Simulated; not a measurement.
# Ni2F4, PBE +U: a self-consistent calculation at fixed positions

Program: an electronic-structure code (development build), plane waves with its own PAW datasets. The cell is a known structure type with other elements put in, at an estimated volume. It was generated, and needn't be a real material.

## Input

Lengths are in Å, energies in eV and positions fractional. Keys for the starting density, mixing and convergence are left out.

```yaml
crystal:
  lattice:
    - [4.78288225, 0.0, 0.0]
    - [0.0, 4.78288225, 0.0]
    - [0.0, 0.0, 3.14403567]
  atoms:
    - { symbol: Ni, position: [0.0, 0.0, 0.0], spin: 2.0 }
    - { symbol: Ni, position: [0.5, 0.5, 0.5], spin: 2.0 }
    - { symbol: F, position: [0.304, 0.304, 0.0] }
    - { symbol: F, position: [0.696, 0.696, 0.0] }
    - { symbol: F, position: [0.804, 0.196, 0.5] }
    - { symbol: F, position: [0.196, 0.804, 0.5] }
kpoints:
  mp_grid: { grid: [4, 4, 6], shift: [0.0, 0.0, 0.5] }
magnetization:
  spin_polarized: true
scf:
  occupations: { method: gaussian, width: 0.088 }
  lower_state_search: full
hamiltonian:
  pseudopotentials: { kind: paw }
  xc: pbe
  hubbard:
    projectors: all-electron-ortho-atomic
    sites: [{ species: Ni, l: d, u_eff: 1.97 }]
basis:
  ecutwfc: 420
```

## Result

- Free energy: -14911.4815 eV per cell, -2485.2469 eV per atom (its zero depends on the PAW datasets)
- Energy extrapolated to zero smearing: -14911.4815 eV per cell
- Valence electrons: 64
- k-points at the start of the run: 48 (the crystal's symmetry wasn't imposed)
- Spin: collinear
- Total spin moment of the cell: about 0.0 μB

Electrons near each atom are the smooth valence density's integral over a sphere (radii in Å: Ni 1.38, F 0.96). The spheres may overlap, only waves up to 11 Å⁻¹ are summed, and the values aren't ionic charges. The spin moments are the program's own, from other spheres that don't overlap.

| Atom | Electrons | Spin moment, μB |
|---|---|---|
| Ni 1 | 17.35 | -1.69 |
| Ni 2 | 17.35 | 1.69 |
| F 3 | 6.72 | 0.04 |
| F 4 | 6.72 | 0.04 |
| F 5 | 6.72 | -0.04 |
| F 6 | 6.72 | -0.04 |

Long-wave Fourier components of the smooth valence density, as its integral over the cell times exp(-iG·r), in electrons:

| h k l | d, Å | Re | Im |
|---|---|---|---|
| 1 1 0 | 3.382 | 30.6 | 0.00 |
| 1 -1 0 | 3.382 | 30.6 | 0.00 |
| 0 1 1 | 2.627 | 18.4 | 0.00 |
| 0 1 -1 | 2.627 | 18.4 | 0.00 |
| 1 0 1 | 2.627 | 18.4 | 0.00 |
| 1 0 -1 | 2.627 | 18.4 | 0.00 |
| 0 2 0 | 2.391 | 9.20 | 0.00 |
| 2 0 0 | 2.391 | 9.20 | 0.00 |
| 1 1 1 | 2.303 | -16.2 | 0.00 |
| 1 1 -1 | 2.303 | -16.2 | 0.00 |
| 1 -1 1 | 2.303 | 16.2 | 0.00 |
| 1 -1 -1 | 2.303 | 16.2 | 0.00 |
| 1 2 0 | 2.139 | 10.1 | 0.00 |
| 1 -2 0 | 2.139 | -10.1 | 0.00 |

This state isn't known to be the ground state.
